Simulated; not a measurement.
# Hg4Au2P4, RPBE: a self-consistent calculation at fixed positions

Program: an electronic-structure code (development build), plane waves with its own PAW datasets. The cell is a known structure type with other elements put in, at an estimated volume, with no exact symmetry. It was generated, and needn't be a real material.

## Input

Lengths are in Å, energies in eV and positions fractional. Keys for the starting density, mixing and convergence are left out.

```yaml
crystal:
  lattice:
    - [6.11732731, 0.08444501, 0.02022937]
    - [2.96904507, -6.47711421, -0.19566896]
    - [-0.01775653, -0.17019953, -5.49261167]
  atoms:
    - { symbol: Hg, position: [0.790481, 0.401063, 0.772468] }
    - { symbol: Hg, position: [0.201178, 0.572403, 0.258631] }
    - { symbol: Hg, position: [0.411346, 0.167721, 0.749334] }
    - { symbol: Hg, position: [0.582666, 0.856191, 0.241306] }
    - { symbol: Au, position: [0.971329, 0.010646, 0.995125] }
    - { symbol: Au, position: [0.991399, 0.977767, 0.509344] }
    - { symbol: P, position: [0.281784, 0.782427, 0.751297] }
    - { symbol: P, position: [0.698065, 0.218024, 0.276213] }
    - { symbol: P, position: [0.06657, 0.195087, 0.259759] }
    - { symbol: P, position: [0.933465, 0.795665, 0.730003] }
kpoints:
  mp_grid: { grid: [3, 3, 4], shift: [0.0, 0.0, 0.5] }
magnetization:
  spin_polarized: false
scf:
  occupations: { method: methfessel_paxton, width: 0.0209 }
  lower_state_search: "off"
hamiltonian:
  pseudopotentials: { kind: paw }
  xc: rpbe
basis:
  ecutwfc: 420
```

## Result

- Free energy: -84665.1768 eV per cell, -8466.5177 eV per atom (its zero depends on the PAW datasets)
- Energy extrapolated to zero smearing: -84665.1768 eV per cell
- Valence electrons: 138
- k-points at the start of the run: 18
- Spin: not polarised

Electrons near each atom are the smooth valence density's integral over a sphere (radii in Å: Hg 1.40, Au 1.40, P 1.39). The spheres may overlap, only waves up to 11 Å⁻¹ are summed, and the values aren't ionic charges.

| Atom | Electrons |
|---|---|
| Hg 1 | 18.53 |
| Hg 2 | 18.51 |
| Hg 3 | 18.50 |
| Hg 4 | 18.52 |
| Au 5 | 18.47 |
| Au 6 | 19.18 |
| P 7 | 5.09 |
| P 8 | 4.89 |
| P 9 | 5.12 |
| P 10 | 6.39 |

Long-wave Fourier components of the smooth valence density, as its integral over the cell times exp(-iG·r), in electrons:

| h k l | d, Å | Re | Im |
|---|---|---|---|
| 0 1 0 | 6.508 | 27.0 | -2.74 |
| 1 0 0 | 5.594 | 17.1 | 3.35 |
| 0 0 1 | 5.484 | 1.15 | 1.37 |
| 1 1 0 | 5.478 | 15.4 | 8.01 |
| 0 1 1 | 4.329 | 29.6 | -2.97 |
| 0 1 -1 | 4.071 | -30.4 | -4.20 |
| 1 0 -1 | 3.980 | 9.56 | 3.45 |
| 1 1 1 | 3.918 | 12.5 | 0.49 |
| 1 0 1 | 3.856 | -11.2 | 5.50 |
| 1 1 -1 | 3.835 | -12.7 | -9.57 |
| 1 -1 0 | 3.585 | 2.38 | 2.75 |
| 1 2 0 | 3.494 | -0.03 | 1.53 |
| 0 2 0 | 3.254 | 19.7 | 5.22 |
| 1 -1 -1 | 3.079 | -46.6 | 0.75 |

This state isn't known to be the ground state.
